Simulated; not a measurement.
# Au2Rh2P2, HSE06: a self-consistent calculation at fixed positions

Program: an electronic-structure code (development build), plane waves with its own PAW datasets. The cell is a known structure type with other elements put in, then strained and with its atoms displaced. It was generated, and needn't be a real material.

## Input

Lengths are in Å, energies in eV and positions fractional. Keys for the starting density, mixing and convergence are left out.

```yaml
crystal:
  lattice:
    - [3.726607, -0.030672, 0.014757]
    - [-0.030672, 3.695008, 0.029209]
    - [0.025596, 0.050665, 6.581452]
  atoms:
    - { symbol: Au, position: [0.737882, 0.235501, 0.008174] }
    - { symbol: Au, position: [0.236706, 0.762203, 0.000761] }
    - { symbol: Rh, position: [0.272926, 0.245661, 0.358463] }
    - { symbol: Rh, position: [0.746509, 0.745248, 0.645033] }
    - { symbol: P, position: [0.238435, 0.251451, 0.759582] }
    - { symbol: P, position: [0.751284, 0.772513, 0.257758] }
kpoints:
  mp_grid: { grid: [3, 3, 2], shift: [0, 0, 0] }
magnetization:
  spin_polarized: false
scf:
  occupations: { method: fermi_dirac }
hamiltonian:
  pseudopotentials: { kind: paw }
  xc: hse06
basis:
  ecutwfc: 420
```

## Result

The hybrid ran on the mesh above. Its free energy and density were then corrected to a 5×5×3 mesh, by adding the change that a PBE run showed between the two meshes.

- Free energy: -40623.9462 eV per cell, -6770.6577 eV per atom (its zero depends on the PAW datasets)
- Valence electrons: 82
- k-points at the start of the run: 10
- Spin: not polarised

Electrons near each atom are the smooth valence density's integral over a sphere (radii in Å: Au 1.40, Rh 1.40, P 1.39). The spheres may overlap, only waves up to 11 Å⁻¹ are summed, and the values aren't ionic charges.

| Atom | Electrons |
|---|---|
| Au 1 | 18.43 |
| Au 2 | 18.42 |
| Rh 3 | 16.12 |
| Rh 4 | 16.11 |
| P 5 | 4.83 |
| P 6 | 4.83 |

Long-wave Fourier components of the smooth valence density, as its integral over the cell times exp(-iG·r), in electrons:

| h k l | d, Å | Re | Im |
|---|---|---|---|
| 0 0 1 | 6.581 | 14.9 | -0.75 |
| 1 0 0 | 3.726 | -1.77 | 0.14 |
| 0 1 0 | 3.694 | 2.60 | -0.01 |
| 0 0 2 | 3.290 | 15.8 | -0.85 |
| 1 0 1 | 3.254 | -12.0 | 1.15 |
| 0 1 1 | 3.243 | -12.4 | -0.87 |
| 1 0 -1 | 3.231 | 14.5 | -1.36 |
| 0 1 -1 | 3.200 | 16.5 | 0.88 |
| 1 -1 0 | 2.646 | 0.77 | -2.97 |
| 1 1 0 | 2.602 | -0.75 | 2.48 |
| 0 1 2 | 2.477 | 18.0 | 0.14 |
| 1 0 2 | 2.476 | 18.5 | -1.45 |
| 1 -1 -1 | 2.459 | -28.7 | -1.12 |
| 1 0 -2 | 2.457 | -17.7 | 0.57 |

This state isn't known to be the ground state.
